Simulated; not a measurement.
# Se4Br4Sb4, r2SCAN: a self-consistent calculation at fixed positions

Program: an electronic-structure code (development build), plane waves with its own PAW datasets. The cell is a known structure type with other elements put in, then strained and with its atoms displaced. It was generated, and needn't be a real material.

## Input

Lengths are in Å, energies in eV and positions fractional. Keys for the starting density, mixing and convergence are left out.

```yaml
crystal:
  lattice:
    - [8.255486, -0.018114, 0.052221]
    - [-0.021428, 9.718109, 0.07115]
    - [0.025155, 0.028974, 3.982358]
  atoms:
    - { symbol: Se, position: [0.825461, 0.08179, 0.242377] }
    - { symbol: Se, position: [0.172626, 0.924971, 0.742326] }
    - { symbol: Se, position: [0.328111, 0.427656, 0.252397] }
    - { symbol: Se, position: [0.67944, 0.581931, 0.764994] }
    - { symbol: Br, position: [0.507829, 0.825389, 0.23742] }
    - { symbol: Br, position: [0.491688, 0.15826, 0.781504] }
    - { symbol: Br, position: [0.026332, 0.663807, 0.258063] }
    - { symbol: Br, position: [0.975825, 0.339111, 0.723191] }
    - { symbol: Sb, position: [0.122154, 0.155427, 0.233445] }
    - { symbol: Sb, position: [0.876599, 0.852049, 0.749653] }
    - { symbol: Sb, position: [0.611846, 0.350417, 0.245451] }
    - { symbol: Sb, position: [0.374771, 0.645172, 0.746815] }
kpoints:
  mp_grid: { grid: [2, 2, 5], shift: [0.0, 0.5, 0.5] }
magnetization:
  spin_polarized: false
scf:
  occupations: { method: fermi_dirac }
  lower_state_search: "off"
hamiltonian:
  pseudopotentials: { kind: paw }
  xc: r2scan
basis:
  ecutwfc: 500
```

## Result

- Free energy: -59084.3574 eV per cell, -4923.6965 eV per atom (its zero depends on the PAW datasets)
- Energy extrapolated to zero smearing: -59084.3571 eV per cell
- Valence electrons: 152
- k-points at the start of the run: 10
- Spin: not polarised

Electrons near each atom are the smooth valence density's integral over a sphere (radii in Å: Se 1.40, Br 1.40, Sb 1.40). The spheres may overlap, only waves up to 11 Å⁻¹ are summed, and the values aren't ionic charges.

| Atom | Electrons |
|---|---|
| Se 1 | 14.99 |
| Se 2 | 14.99 |
| Se 3 | 15.09 |
| Se 4 | 14.99 |
| Br 5 | 6.07 |
| Br 6 | 6.06 |
| Br 7 | 6.04 |
| Br 8 | 6.05 |
| Sb 9 | 12.84 |
| Sb 10 | 12.84 |
| Sb 11 | 12.90 |
| Sb 12 | 12.85 |

Long-wave Fourier components of the smooth valence density, as its integral over the cell times exp(-iG·r), in electrons:

| h k l | d, Å | Re | Im |
|---|---|---|---|
| 0 1 0 | 9.717 | -1.02 | 0.03 |
| 1 0 0 | 8.255 | -0.24 | -0.44 |
| 1 -1 0 | 6.305 | 33.2 | 0.97 |
| 1 1 0 | 6.277 | 34.1 | 0.85 |
| 0 2 0 | 4.859 | 6.80 | -1.82 |
| 1 -2 0 | 4.196 | -8.20 | -1.30 |
| 1 2 0 | 4.179 | 7.71 | -1.24 |
| 2 0 0 | 4.128 | -10.7 | 0.57 |
| 0 0 1 | 3.982 | 2.40 | -0.15 |
| 2 -1 0 | 3.805 | 11.3 | 0.70 |
| 2 1 0 | 3.793 | -11.6 | -2.80 |
| 0 1 1 | 3.704 | -41.6 | -0.05 |
| 0 1 -1 | 3.666 | 42.9 | -2.27 |
| 1 0 1 | 3.604 | -2.91 | 2.95 |

This state isn't known to be the ground state.
